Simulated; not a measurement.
# Se4Gd2Ag2, r2SCAN +U: a self-consistent calculation at fixed positions

Program: an electronic-structure code (development build), plane waves with its own PAW datasets. The cell matches entry 1509364 of the Crystallography Open Database, at 0.964 times its volume per atom.

## Input

Lengths are in Å, energies in eV and positions fractional. Keys for the starting density, mixing and convergence are left out.

```yaml
crystal:
  lattice:
    - [-3.95634491, 3.95634491, 6.14937504]
    - [3.95634491, -3.95634491, 6.14937504]
    - [3.95634491, 3.95634491, -6.14937504]
  atoms:
    - { symbol: Se, position: [0.77, 0.77, 0.0] }
    - { symbol: Se, position: [0.52, 0.02, 0.5] }
    - { symbol: Gd, position: [0.0, 0.0, 0.0] }
    - { symbol: Gd, position: [0.75, 0.25, 0.5] }
    - { symbol: Ag, position: [0.54, 0.54, 0.0] }
    - { symbol: Ag, position: [0.29, 0.79, 0.5] }
    - { symbol: Se, position: [0.23, 0.23, 0.0] }
    - { symbol: Se, position: [0.98, 0.48, 0.5] }
  symmetry: { detect: false, time_reversal: true }
kpoints:
  mp_grid: { grid: [3, 3, 3], shift: [0.5, 0.5, 0.5] }
magnetization:
  spin_polarized: true
scf:
  occupations: { method: fermi_dirac, width: 0.0414 }
  lower_state_search: "off"
hamiltonian:
  pseudopotentials: { kind: paw }
  xc: r2scan
  hubbard:
    projectors: all-electron-ortho-atomic
    sites: [{ species: Gd, l: f, u: 5.1, j: 0.84 }]
basis:
  ecutwfc: 500
```

## Result

- Free energy: -55814.3302 eV per cell, -6976.7913 eV per atom (its zero depends on the PAW datasets)
- Energy extrapolated to zero smearing: -55814.3302 eV per cell
- Valence electrons: 138
- k-points at the start of the run: 14
- Spin: collinear
- Total spin moment of the cell: about 0.0 μB

Electrons near each atom are the smooth valence density's integral over a sphere (radii in Å: Se 1.40, Gd 1.40, Ag 1.40). The spheres may overlap, only waves up to 11 Å⁻¹ are summed, and the values aren't ionic charges. The spin moments are the program's own, from other spheres that don't overlap.

| Atom | Electrons | Spin moment, μB |
|---|---|---|
| Se 1 | 14.91 | 0.01 |
| Se 2 | 14.91 | -0.01 |
| Gd 3 | 15.38 | -7.06 |
| Gd 4 | 15.38 | 7.06 |
| Ag 5 | 17.70 | 0.00 |
| Ag 6 | 17.70 | 0.00 |
| Se 7 | 14.87 | 0.03 |
| Se 8 | 14.87 | -0.03 |

Long-wave Fourier components of the smooth valence density, as its integral over the cell times exp(-iG·r), in electrons:

| h k l | d, Å | Re | Im |
|---|---|---|---|
| 0 1 0 | 6.654 | 6.55 | 1.93 |
| 0 1 -1 | 6.654 | -1.93 | 6.55 |
| 1 0 0 | 6.654 | -1.93 | 6.55 |
| 1 0 -1 | 6.654 | 6.55 | 1.93 |
| 0 2 -1 | 4.138 | 1.43 | -14.6 |
| 1 1 0 | 4.138 | 1.43 | -14.6 |
| 1 1 -2 | 4.138 | 1.43 | -14.6 |
| 2 0 -1 | 4.138 | 1.43 | -14.6 |
| 1 -1 1 | 3.956 | 105 | 0.00 |
| 1 -1 -1 | 3.956 | 105 | 0.00 |
| 1 2 -2 | 3.640 | 1.90 | 17.6 |
| 1 2 -1 | 3.640 | -17.6 | 1.90 |
| 2 1 -2 | 3.640 | -17.6 | 1.90 |
| 2 1 -1 | 3.640 | 1.90 | 17.6 |

This state isn't known to be the ground state.
